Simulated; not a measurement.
# CeN, PBE +U with spin-orbit coupling: a self-consistent calculation at fixed positions

Program: an electronic-structure code (development build), plane waves with its own PAW datasets. The cell is a known structure type with other elements put in, at an estimated volume. It was generated, and needn't be a real material.

## Input

Lengths are in Å, energies in eV and positions fractional. Keys for the starting density, mixing and convergence are left out.

```yaml
crystal:
  lattice:
    - [0.0, 2.46981215, 2.46981215]
    - [2.46981215, 0.0, 2.46981215]
    - [2.46981215, 2.46981215, 0.0]
  atoms:
    - { symbol: Ce, position: [0.0, 0.0, 0.0] }
    - { symbol: "N", position: [0.5, 0.5, 0.5] }
kpoints:
  mp_grid: { grid: [6, 6, 6], shift: [0.0, 0.0, 0.0] }
magnetization:
  noncollinear: true
  spin_orbit: true
scf:
  occupations: { method: fermi_dirac }
hamiltonian:
  pseudopotentials: { kind: paw_fr }
  xc: pbe
  hubbard:
    projectors: all-electron-ortho-atomic
    sites: [{ species: Ce, l: f, u_eff: 6.69 }]
basis:
  ecutwfc: 420
```

## Result

- Free energy: -6965.9351 eV per cell, -3482.9675 eV per atom (its zero depends on the PAW datasets)
- Energy extrapolated to zero smearing: -6965.9188 eV per cell
- Valence electrons: 17
- k-points at the start of the run: 16
- Spin: spinor wavefunctions, with every site's spin moment under 0.01 μB

Electrons near each atom are the smooth valence density's integral over a sphere (radii in Å: Ce 1.40, N 1.02). The spheres may overlap, only waves up to 11 Å⁻¹ are summed, and the values aren't ionic charges.

| Atom | Electrons |
|---|---|
| Ce 1 | 9.44 |
| N 2 | 4.88 |

Eigenvalues of the Hubbard occupation matrices (spin and orbital together):

- Ce 1 4f: 0.02 0.02 0.02 0.02 0.02 0.02 0.05 0.05 0.05 0.05 0.07 0.07 0.07 0.07

Long-wave Fourier components of the smooth valence density, as its integral over the cell times exp(-iG·r), in electrons:

| h k l | d, Å | Re | Im |
|---|---|---|---|
| 0 0 1 | 2.852 | 0.72 | 0.00 |
| 0 1 0 | 2.852 | 0.72 | 0.00 |
| 1 0 0 | 2.852 | 0.72 | 0.00 |
| 1 1 1 | 2.852 | 0.72 | 0.00 |
| 0 1 1 | 2.470 | 5.77 | 0.00 |
| 1 0 1 | 2.470 | 5.77 | 0.00 |
| 1 1 0 | 2.470 | 5.77 | 0.00 |
| 0 1 -1 | 1.746 | 2.00 | 0.00 |
| 1 0 -1 | 1.746 | 2.00 | 0.00 |
| 1 1 2 | 1.746 | 2.00 | 0.00 |
| 1 2 1 | 1.746 | 2.00 | 0.00 |
| 1 -1 0 | 1.746 | 2.00 | 0.00 |
| 2 1 1 | 1.746 | 2.00 | 0.00 |
| 0 1 2 | 1.489 | -1.29 | 0.00 |

A later search on this cell and these settings reached a state 391 meV per atom lower, so the state above isn't the ground state. An open f shell has many self-consistent states, and a run often ends in a higher one.
